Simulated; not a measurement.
# Be10Pt6, a composed functional: a self-consistent calculation at fixed positions

Program: an electronic-structure code (development build), plane waves with its own PAW datasets. The cell is a known structure type with other elements put in, at an estimated volume. It was generated, and needn't be a real material.

## Input

Lengths are in Å, energies in eV and positions fractional. Keys for the starting density, mixing and convergence are left out.

```yaml
crystal:
  lattice:
    - [6.651718, 0.0, 0.0]
    - [-3.325859, 5.76056, 0.0]
    - [0.0, 0.0, 4.766673]
  atoms:
    - { symbol: Be, position: [0.2435, 0.0, 0.25] }
    - { symbol: Be, position: [0.2435, 0.2435, 0.75] }
    - { symbol: Be, position: [0.0, 0.2435, 0.25] }
    - { symbol: Be, position: [0.7565, 0.0, 0.75] }
    - { symbol: Be, position: [0.7565, 0.7565, 0.25] }
    - { symbol: Be, position: [0.0, 0.7565, 0.75] }
    - { symbol: Be, position: [0.3333, 0.6667, 0.0] }
    - { symbol: Be, position: [0.6666, 0.3333, 0.5] }
    - { symbol: Be, position: [0.6667, 0.3333, 0.0] }
    - { symbol: Be, position: [0.3334, 0.6667, 0.5] }
    - { symbol: Pt, position: [0.6031, 0.0, 0.25] }
    - { symbol: Pt, position: [0.6031, 0.6031, 0.75] }
    - { symbol: Pt, position: [0.0, 0.6031, 0.25] }
    - { symbol: Pt, position: [0.3969, 0.0, 0.75] }
    - { symbol: Pt, position: [0.3969, 0.3969, 0.25] }
    - { symbol: Pt, position: [0.0, 0.3969, 0.75] }
kpoints:
  mp_grid: { grid: [3, 3, 4], shift: [0.0, 0.0, 0.5] }
magnetization:
  spin_polarized: false
scf:
  occupations: { method: fermi_dirac }
  lower_state_search: "off"
hamiltonian:
  pseudopotentials: { kind: paw }
  xc: { exchange: slater, correlation: pbe }
basis:
  ecutwfc: 420
```

## Result

- Free energy: -73781.3511 eV per cell, -4611.3344 eV per atom (its zero depends on the PAW datasets)
- Energy extrapolated to zero smearing: -73781.2589 eV per cell
- Valence electrons: 128
- k-points at the start of the run: 12
- Spin: not polarised

Electrons near each atom are the smooth valence density's integral over a sphere (radii in Å: Be 1.31, Pt 1.40). The spheres may overlap, only waves up to 11 Å⁻¹ are summed, and the values aren't ionic charges.

| Atom | Electrons |
|---|---|
| Be 1 | 2.10 |
| Be 2 | 2.10 |
| Be 3 | 2.10 |
| Be 4 | 2.10 |
| Be 5 | 2.10 |
| Be 6 | 2.10 |
| Be 7 | 2.55 |
| Be 8 | 2.55 |
| Be 9 | 2.55 |
| Be 10 | 2.55 |
| Pt 11 | 17.29 |
| Pt 12 | 17.29 |
| Pt 13 | 17.29 |
| Pt 14 | 17.29 |
| Pt 15 | 17.29 |
| Pt 16 | 17.29 |

Long-wave Fourier components of the smooth valence density, as its integral over the cell times exp(-iG·r), in electrons:

| h k l | d, Å | Re | Im |
|---|---|---|---|
| 0 1 0 | 5.761 | -18.3 | 0.00 |
| 1 0 0 | 5.761 | -18.3 | 0.00 |
| 1 -1 0 | 5.761 | -18.3 | 0.00 |
| 1 1 0 | 3.326 | -29.7 | 0.00 |
| 1 -2 0 | 3.326 | -29.7 | 0.00 |
| 2 -1 0 | 3.326 | -29.7 | 0.00 |
| 0 2 0 | 2.880 | 30.0 | 0.00 |
| 2 0 0 | 2.880 | 30.0 | 0.00 |
| 2 -2 0 | 2.880 | 30.0 | 0.00 |
| 1 1 1 | 2.728 | 41.1 | 0.00 |
| 1 1 -1 | 2.728 | -41.1 | 0.00 |
| 1 -2 1 | 2.728 | 41.1 | 0.00 |
| 1 -2 -1 | 2.728 | -41.1 | 0.00 |
| 2 -1 1 | 2.728 | -41.1 | 0.00 |

This state isn't known to be the ground state.
